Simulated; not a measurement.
# Cr2O8V2, a composed functional: a self-consistent calculation at fixed positions

Program: an electronic-structure code (development build), plane waves with its own PAW datasets. The cell matches entry 1537316 of the Crystallography Open Database, at 1.020 times its volume per atom.

## Input

Lengths are in Å, energies in eV and positions fractional. Keys for the starting density, mixing and convergence are left out.

```yaml
crystal:
  lattice:
    - [2.802431, 4.131169, 0.0]
    - [2.802431, -4.131169, 0.0]
    - [0.0, 0.0, -6.016569]
  atoms:
    - { symbol: Cr, position: [0.0, 0.0, 0.0] }
    - { symbol: Cr, position: [0.0, 0.0, 0.5] }
    - { symbol: O, position: [0.241, 0.759, 0.974] }
    - { symbol: O, position: [0.759, 0.241, 0.474] }
    - { symbol: O, position: [0.759, 0.241, 0.026] }
    - { symbol: O, position: [0.241, 0.759, 0.526] }
    - { symbol: O, position: [0.726, 0.776, 0.75] }
    - { symbol: O, position: [0.274, 0.224, 0.25] }
    - { symbol: O, position: [0.776, 0.726, 0.25] }
    - { symbol: O, position: [0.224, 0.274, 0.75] }
    - { symbol: V, position: [0.355, 0.645, 0.75] }
    - { symbol: V, position: [0.645, 0.355, 0.25] }
kpoints:
  mp_grid: { grid: [4, 4, 3], shift: [0.0, 0.0, 0.5] }
magnetization:
  spin_polarized: false
scf:
  occupations: { method: fermi_dirac }
  lower_state_search: "off"
hamiltonian:
  pseudopotentials: { kind: paw }
  xc: { exchange: r2scan, correlation: pbesol }
basis:
  ecutwfc: 500
```

## Result

- Free energy: -17177.7792 eV per cell, -1431.4816 eV per atom (its zero depends on the PAW datasets)
- Energy extrapolated to zero smearing: -17177.5557 eV per cell
- Valence electrons: 102
- k-points at the start of the run: 14
- Spin: not polarised

Electrons near each atom are the smooth valence density's integral over a sphere (radii in Å: Cr 1.40, O 0.95, V 1.40). The spheres may overlap, only waves up to 11 Å⁻¹ are summed, and the values aren't ionic charges.

| Atom | Electrons |
|---|---|
| Cr 1 | 13.58 |
| Cr 2 | 13.58 |
| O 3 | 5.79 |
| O 4 | 5.79 |
| O 5 | 5.79 |
| O 6 | 5.79 |
| O 7 | 5.80 |
| O 8 | 5.80 |
| O 9 | 5.80 |
| O 10 | 5.80 |
| V 11 | 15.20 |
| V 12 | 15.20 |

Long-wave Fourier components of the smooth valence density, as its integral over the cell times exp(-iG·r), in electrons:

| h k l | d, Å | Re | Im |
|---|---|---|---|
| 0 1 0 | 4.638 | 11.5 | 0.00 |
| 1 0 0 | 4.638 | 11.5 | 0.00 |
| 1 -1 0 | 4.131 | 15.8 | 0.00 |
| 0 1 1 | 3.673 | -17.7 | 0.00 |
| 0 1 -1 | 3.673 | 17.7 | 0.00 |
| 1 0 1 | 3.673 | 17.7 | 0.00 |
| 1 0 -1 | 3.673 | -17.7 | 0.00 |
| 1 -1 1 | 3.406 | -22.6 | 0.00 |
| 1 -1 -1 | 3.406 | 22.6 | 0.00 |
| 0 0 2 | 3.008 | 1.01 | 0.00 |
| 1 1 0 | 2.802 | 33.0 | 0.00 |
| 0 1 2 | 2.524 | 25.9 | 0.00 |
| 0 1 -2 | 2.524 | 25.9 | 0.00 |
| 1 0 2 | 2.524 | 25.9 | 0.00 |

This state isn't known to be the ground state.
